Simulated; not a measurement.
# Si2Ag2Sr, a composed functional: a self-consistent calculation at fixed positions

Program: an electronic-structure code (development build), plane waves with its own PAW datasets. The cell is strained, with displaced atoms. It was generated, and needn't be a real material.

## Input

Lengths are in Å, energies in eV and positions fractional. Keys for the starting density, mixing and convergence are left out.

```yaml
crystal:
  lattice:
    - [-0.003113, 4.255753, -0.002348]
    - [4.311766, -0.003113, 0.013934]
    - [2.137657, 2.129129, -5.220305]
  atoms:
    - { symbol: Si, position: [0.407571, 0.403323, 0.212716] }
    - { symbol: Si, position: [0.597088, 0.609734, 0.782621] }
    - { symbol: Ag, position: [0.732905, 0.2528, 0.499928] }
    - { symbol: Ag, position: [0.240459, 0.753522, 0.508812] }
    - { symbol: Sr, position: [0.000796, 0.004246, 0.995425] }
kpoints:
  mp_grid: { grid: [5, 5, 4], shift: [0.5, 0.0, 0.5] }
magnetization:
  spin_polarized: false
scf:
  occupations: { method: cold, width: 0.1447 }
  lower_state_search: "off"
hamiltonian:
  pseudopotentials: { kind: paw }
  xc: { exchange: r2scan, correlation: pbe }
basis:
  ecutwfc: 500
```

## Result

- Free energy: -20041.3786 eV per cell, -4008.2757 eV per atom (its zero depends on the PAW datasets)
- Energy extrapolated to zero smearing: -20041.3787 eV per cell
- Valence electrons: 56
- k-points at the start of the run: 50
- Spin: not polarised

Electrons near each atom are the smooth valence density's integral over a sphere (radii in Å: Si 1.40, Ag 1.40, Sr 1.40). The spheres may overlap, only waves up to 11 Å⁻¹ are summed, and the values aren't ionic charges.

| Atom | Electrons |
|---|---|
| Si 1 | 3.52 |
| Si 2 | 3.57 |
| Ag 3 | 18.24 |
| Ag 4 | 18.24 |
| Sr 5 | 8.11 |

Long-wave Fourier components of the smooth valence density, as its integral over the cell times exp(-iG·r), in electrons:

| h k l | d, Å | Re | Im |
|---|---|---|---|
| 0 0 1 | 5.226 | -24.2 | 1.13 |
| 0 1 0 | 3.995 | 3.00 | -0.03 |
| 0 1 1 | 3.977 | 2.17 | 0.14 |
| 1 0 1 | 3.943 | 4.76 | 0.23 |
| 1 0 0 | 3.940 | 2.14 | -0.04 |
| 1 -1 0 | 3.031 | -18.4 | -2.48 |
| 1 1 1 | 3.027 | -18.6 | -1.04 |
| 0 1 -1 | 2.718 | 5.26 | -0.25 |
| 0 1 2 | 2.701 | 6.03 | 0.01 |
| 1 0 2 | 2.697 | 2.88 | 0.16 |
| 1 0 -1 | 2.694 | 4.41 | -0.16 |
| 1 -1 1 | 2.628 | 26.7 | 1.93 |
| 1 1 0 | 2.623 | 26.9 | 1.30 |
| 1 -1 -1 | 2.616 | 26.6 | 2.93 |

This state isn't known to be the ground state.
